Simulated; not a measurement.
# Br6Cs2Ni2, a composed functional: a self-consistent calculation at fixed positions

Program: an electronic-structure code (development build), plane waves with its own PAW datasets. The cell is a known structure type with other elements put in, at an estimated volume. It was generated, and needn't be a real material.

## Input

Lengths are in Å, energies in eV and positions fractional. Keys for the starting density, mixing and convergence are left out.

```yaml
crystal:
  lattice:
    - [3.748669, 6.492883, 0.0]
    - [-3.748669, 6.492883, 0.0]
    - [0.0, 0.0, 6.254696]
  atoms:
    - { symbol: Br, position: [0.1571, 0.1571, 0.25] }
    - { symbol: Br, position: [0.8429, 0.3142, 0.75] }
    - { symbol: Br, position: [0.6858, 0.1571, 0.25] }
    - { symbol: Br, position: [0.8429, 0.8429, 0.75] }
    - { symbol: Br, position: [0.1571, 0.6858, 0.25] }
    - { symbol: Br, position: [0.3142, 0.8429, 0.75] }
    - { symbol: Cs, position: [0.6667, 0.6666, 0.25] }
    - { symbol: Cs, position: [0.3334, 0.3333, 0.75] }
    - { symbol: Ni, position: [0.0, 0.0, 0.0] }
    - { symbol: Ni, position: [0.0, 0.0, 0.5] }
kpoints:
  mp_grid: { grid: [2, 2, 2], shift: [0, 0, 0] }
magnetization:
  spin_polarized: false
scf:
  occupations: { method: fermi_dirac }
hamiltonian:
  pseudopotentials: { kind: paw }
  xc:
    exchange: pbe
    correlation: pbe
    exx: { coeff: 0.408, omega: 0.301 }
basis:
  ecutwfc: 420
```

## Result

The hybrid ran on the mesh above. Its free energy and density were then corrected to a 3×3×3 mesh, by adding the change that a PBE run showed between the two meshes.

- Free energy: -39758.5919 eV per cell, -3975.8592 eV per atom (its zero depends on the PAW datasets)
- Valence electrons: 96
- k-points at the start of the run: 6
- Spin: not polarised

Electrons near each atom are the smooth valence density's integral over a sphere (radii in Å: Br 1.40, Cs 1.40, Ni 1.38). The spheres may overlap, only waves up to 11 Å⁻¹ are summed, and the values aren't ionic charges.

| Atom | Electrons |
|---|---|
| Br 1 | 6.11 |
| Br 2 | 6.17 |
| Br 3 | 6.17 |
| Br 4 | 6.11 |
| Br 5 | 6.17 |
| Br 6 | 6.17 |
| Cs 7 | 6.68 |
| Cs 8 | 6.68 |
| Ni 9 | 17.15 |
| Ni 10 | 17.15 |

Long-wave Fourier components of the smooth valence density, as its integral over the cell times exp(-iG·r), in electrons:

| h k l | d, Å | Re | Im |
|---|---|---|---|
| 0 1 0 | 6.493 | 34.8 | 0.00 |
| 1 0 0 | 6.493 | 34.8 | 0.00 |
| 1 1 0 | 6.493 | 35.0 | 0.00 |
| 0 1 1 | 4.505 | 2.12 | 0.00 |
| 0 1 -1 | 4.505 | -2.12 | 0.00 |
| 1 0 1 | 4.505 | 2.12 | 0.00 |
| 1 0 -1 | 4.505 | -2.12 | 0.00 |
| 1 1 1 | 4.505 | -1.72 | 0.00 |
| 1 1 -1 | 4.505 | 1.72 | 0.00 |
| 1 -1 0 | 3.749 | 29.8 | -0.01 |
| 1 2 0 | 3.749 | 30.2 | 0.00 |
| 2 1 0 | 3.749 | 30.2 | 0.00 |
| 0 2 0 | 3.246 | 14.7 | 0.00 |
| 2 0 0 | 3.246 | 14.7 | 0.00 |

This state isn't known to be the ground state.
